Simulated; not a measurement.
# Te4K4Na4, PBE: a self-consistent calculation at fixed positions

Program: an electronic-structure code (development build), plane waves with its own PAW datasets. The cell is strained, with displaced atoms. It was generated, and needn't be a real material.

## Input

Lengths are in Å, energies in eV and positions fractional. Keys for the starting density, mixing and convergence are left out.

```yaml
crystal:
  lattice:
    - [8.624843, 0.104686, 0.190537]
    - [0.063074, 5.052762, -0.111943]
    - [0.207173, -0.202016, 9.198958]
  atoms:
    - { symbol: Te, position: [0.289831, 0.262548, 0.895274] }
    - { symbol: Te, position: [0.210214, 0.750612, 0.393992] }
    - { symbol: Te, position: [0.789431, 0.253925, 0.612809] }
    - { symbol: Te, position: [0.700567, 0.739317, 0.113846] }
    - { symbol: K, position: [0.019384, 0.235084, 0.178302] }
    - { symbol: K, position: [0.486776, 0.758529, 0.690796] }
    - { symbol: K, position: [0.525411, 0.251693, 0.314171] }
    - { symbol: K, position: [0.992491, 0.726579, 0.821795] }
    - { symbol: Na, position: [0.14815, 0.254779, 0.566665] }
    - { symbol: Na, position: [0.350728, 0.757187, 0.075359] }
    - { symbol: Na, position: [0.649039, 0.238826, 0.918786] }
    - { symbol: Na, position: [0.86723, 0.757706, 0.417281] }
kpoints:
  mp_grid: { grid: [2, 4, 2], shift: [0.0, 0.5, 0.0] }
magnetization:
  spin_polarized: false
scf:
  occupations: { method: fermi_dirac }
  lower_state_search: "off"
hamiltonian:
  pseudopotentials: { kind: paw }
  xc: pbe
basis:
  ecutwfc: 420
```

## Result

- Free energy: -40028.4789 eV per cell, -3335.7066 eV per atom (its zero depends on the PAW datasets)
- Energy extrapolated to zero smearing: -40028.4789 eV per cell
- Valence electrons: 136
- k-points at the start of the run: 8
- Spin: not polarised

Electrons near each atom are the smooth valence density's integral over a sphere (radii in Å: Te 1.40, K 1.40, Na 1.40). The spheres may overlap, only waves up to 11 Å⁻¹ are summed, and the values aren't ionic charges.

| Atom | Electrons |
|---|---|
| Te 1 | 14.19 |
| Te 2 | 14.19 |
| Te 3 | 14.17 |
| Te 4 | 14.18 |
| K 5 | 7.83 |
| K 6 | 7.83 |
| K 7 | 7.83 |
| K 8 | 7.83 |
| Na 9 | 8.29 |
| Na 10 | 8.30 |
| Na 11 | 8.29 |
| Na 12 | 8.29 |

Long-wave Fourier components of the smooth valence density, as the integral over the cell of the density times exp(-iG·r), in electrons:

| h k l | d, Å | Re | Im |
|---|---|---|---|
| 0 0 1 | 9.185 | 0.79 | -0.56 |
| 1 0 0 | 8.616 | -0.14 | -0.74 |
| 1 0 1 | 6.432 | -17.2 | -0.40 |
| 1 0 -1 | 6.146 | -16.7 | 0.01 |
| 0 1 0 | 5.048 | -1.24 | -0.03 |
| 0 0 2 | 4.593 | 9.38 | 1.02 |
| 0 1 -1 | 4.510 | -22.5 | 1.36 |
| 1 1 0 | 4.406 | 0.67 | 0.08 |
| 0 1 1 | 4.342 | 20.5 | -1.58 |
| 2 0 0 | 4.308 | -24.3 | -2.95 |
| 1 -1 0 | 4.307 | -1.85 | 0.42 |
| 1 0 2 | 4.131 | 26.0 | -2.54 |
| 1 1 -1 | 3.998 | -14.6 | -0.14 |
| 1 -1 1 | 3.994 | 14.1 | -2.13 |

This state isn't known to be the ground state.
